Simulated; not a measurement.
# Fe2Cd2Se2, PBEsol +U with spin-orbit coupling: a self-consistent calculation at fixed positions

Program: an electronic-structure code (development build), plane waves with its own PAW datasets. The cell is a known structure type with other elements put in, at an estimated volume. It was generated, and needn't be a real material.

## Input

Lengths are in Å, energies in eV and positions fractional. Keys for the starting density, mixing and convergence are left out.

```yaml
crystal:
  lattice:
    - [4.127627, 0.0, 0.0]
    - [0.0, 4.092434, 0.0]
    - [0.0, 0.0, 6.344781]
  atoms:
    - { symbol: Fe, position: [0.25, 0.75, 0.105], spin: 4, spin_axis: [-0.58263, 0.21674, 0.7833] }
    - { symbol: Fe, position: [0.75, 0.25, 0.895], spin: 4, spin_axis: [0.95961, 0.2669, 0.08899] }
    - { symbol: Cd, position: [0.25, 0.25, 0.449] }
    - { symbol: Cd, position: [0.75, 0.75, 0.551] }
    - { symbol: Se, position: [0.25, 0.25, 0.873] }
    - { symbol: Se, position: [0.75, 0.75, 0.127] }
kpoints:
  mp_grid: { grid: [4, 5, 3], shift: [0.5, 0.5, 0.0] }
magnetization:
  noncollinear: true
  spin_orbit: true
scf:
  occupations: { method: fermi_dirac }
hamiltonian:
  pseudopotentials: { kind: paw_fr }
  xc: pbesol
  hubbard:
    projectors: all-electron-ortho-atomic
    sites: [{ species: Fe, l: d, u_eff: 4.17 }]
basis:
  ecutwfc: 420
```

## Result

- Free energy: -36112.0355 eV per cell, -6018.6726 eV per atom (its zero depends on the PAW datasets)
- Energy extrapolated to zero smearing: -36111.9891 eV per cell
- Valence electrons: 104
- k-points at the start of the run: 60
- Spin: spinor wavefunctions
- Total spin moment of the cell: about (0.0, 0.0, 0.0) μB

Electrons near each atom are the smooth valence density's integral over a sphere (radii in Å: Fe 1.40, Cd 1.40, Se 1.40). The spheres may overlap, only waves up to 11 Å⁻¹ are summed, and the values aren't ionic charges. The spin moments are the program's own, under a smooth weight round each atom that overlaps its neighbours', so an atom can show some of a neighbour's spin and they needn't add up to the total.

| Atom | Electrons | Spin moment (x, y, z), μB |
|---|---|---|
| Fe 1 | 16.33 | 0.00, -2.35, -0.03 |
| Fe 2 | 16.33 | -0.01, 2.35, 0.00 |
| Cd 3 | 18.76 | 0.00, 0.01, 0.00 |
| Cd 4 | 18.76 | 0.00, -0.01, 0.00 |
| Se 5 | 15.76 | 0.00, 0.12, 0.00 |
| Se 6 | 15.76 | 0.00, -0.12, 0.00 |

Eigenvalues of the Hubbard occupation matrices (spin and orbital together):

- Fe 1 3d: 0.06 0.14 0.32 0.76 0.84 0.90 0.96 0.97 0.98 0.99
- Fe 2 3d: 0.06 0.14 0.32 0.76 0.84 0.90 0.96 0.97 0.98 0.99

Long-wave Fourier components of the smooth valence density, as its integral over the cell times exp(-iG·r), in electrons:

| h k l | d, Å | Re | Im |
|---|---|---|---|
| 0 0 1 | 6.345 | 9.17 | 0.00 |
| 1 0 1 | 3.460 | -7.34 | 0.00 |
| 1 0 -1 | 3.460 | 7.41 | 0.00 |
| 0 1 1 | 3.439 | 22.8 | 0.00 |
| 0 1 -1 | 3.439 | -22.8 | 0.00 |
| 0 0 2 | 3.172 | 27.6 | 0.00 |
| 1 1 0 | 2.906 | -25.1 | 0.00 |
| 1 -1 0 | 2.906 | 25.1 | 0.00 |
| 1 1 1 | 2.642 | 26.0 | -0.04 |
| 1 1 -1 | 2.642 | 26.0 | 0.02 |
| 1 -1 1 | 2.642 | -26.0 | -0.04 |
| 1 -1 -1 | 2.642 | -26.0 | 0.02 |
| 1 0 2 | 2.515 | 13.4 | 0.00 |
| 1 0 -2 | 2.515 | -13.3 | 0.00 |

This state isn't known to be the ground state.
